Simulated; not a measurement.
# Pr4Ni4, r2SCAN: a self-consistent calculation at fixed positions

Program: an electronic-structure code (development build), plane waves with its own PAW datasets. The cell is a known structure type with other elements put in, then strained and with its atoms displaced. It was generated, and needn't be a real material.

## Input

Lengths are in Å, energies in eV and positions fractional. Keys for the starting density, mixing and convergence are left out.

```yaml
crystal:
  lattice:
    - [7.64482, 0.036679, -0.084968]
    - [0.021619, 4.241399, 0.021146]
    - [-0.065762, 0.027767, 5.635297]
  atoms:
    - { symbol: Pr, position: [0.191944, 0.276795, 0.122399] }
    - { symbol: Pr, position: [0.311645, 0.747267, 0.605563] }
    - { symbol: Pr, position: [0.649908, 0.286211, 0.381424] }
    - { symbol: Pr, position: [0.788148, 0.741603, 0.807744] }
    - { symbol: Ni, position: [0.016923, 0.271972, 0.615559] }
    - { symbol: Ni, position: [0.495877, 0.745802, 0.090214] }
    - { symbol: Ni, position: [0.51319, 0.222771, 0.902538] }
    - { symbol: Ni, position: [0.961521, 0.757493, 0.414083] }
kpoints:
  mp_grid: { grid: [3, 4, 3], shift: [0.5, 0.5, 0.5] }
magnetization:
  spin_polarized: false
scf:
  occupations: { method: fermi_dirac }
  lower_state_search: standard
hamiltonian:
  pseudopotentials: { kind: paw }
  xc: r2scan
basis:
  ecutwfc: 500
```

## Result

- Free energy: -51171.8936 eV per cell, -6396.4867 eV per atom (its zero depends on the PAW datasets)
- Energy extrapolated to zero smearing: -51171.2519 eV per cell
- Valence electrons: 124
- k-points at the start of the run: 18
- Spin: not polarised

Electrons near each atom are the smooth valence density's integral over a sphere (radii in Å: Pr 1.40, Ni 1.38). The spheres may overlap, only waves up to 11 Å⁻¹ are summed, and the values aren't ionic charges.

| Atom | Electrons |
|---|---|
| Pr 1 | 10.40 |
| Pr 2 | 10.42 |
| Pr 3 | 10.47 |
| Pr 4 | 10.49 |
| Ni 5 | 17.62 |
| Ni 6 | 17.73 |
| Ni 7 | 17.74 |
| Ni 8 | 17.64 |

Long-wave Fourier components of the smooth valence density, as its integral over the cell times exp(-iG·r), in electrons:

| h k l | d, Å | Re | Im |
|---|---|---|---|
| 1 0 0 | 7.643 | -4.72 | 2.39 |
| 0 0 1 | 5.634 | -3.59 | 4.90 |
| 1 0 -1 | 4.585 | -40.4 | -6.20 |
| 1 0 1 | 4.486 | -43.7 | 0.29 |
| 0 1 0 | 4.241 | -2.99 | 0.68 |
| 2 0 0 | 3.821 | 38.4 | -1.27 |
| 1 1 0 | 3.724 | -7.89 | 0.27 |
| 1 -1 0 | 3.693 | 1.85 | 0.07 |
| 0 1 1 | 3.405 | 16.8 | -2.64 |
| 0 1 -1 | 3.372 | -11.1 | -5.23 |
| 2 0 -1 | 3.197 | 6.72 | -5.58 |
| 2 0 1 | 3.130 | -2.70 | -5.67 |
| 1 -1 -1 | 3.117 | 8.41 | 8.09 |
| 1 1 -1 | 3.110 | -11.5 | 1.19 |

This state isn't known to be the ground state.
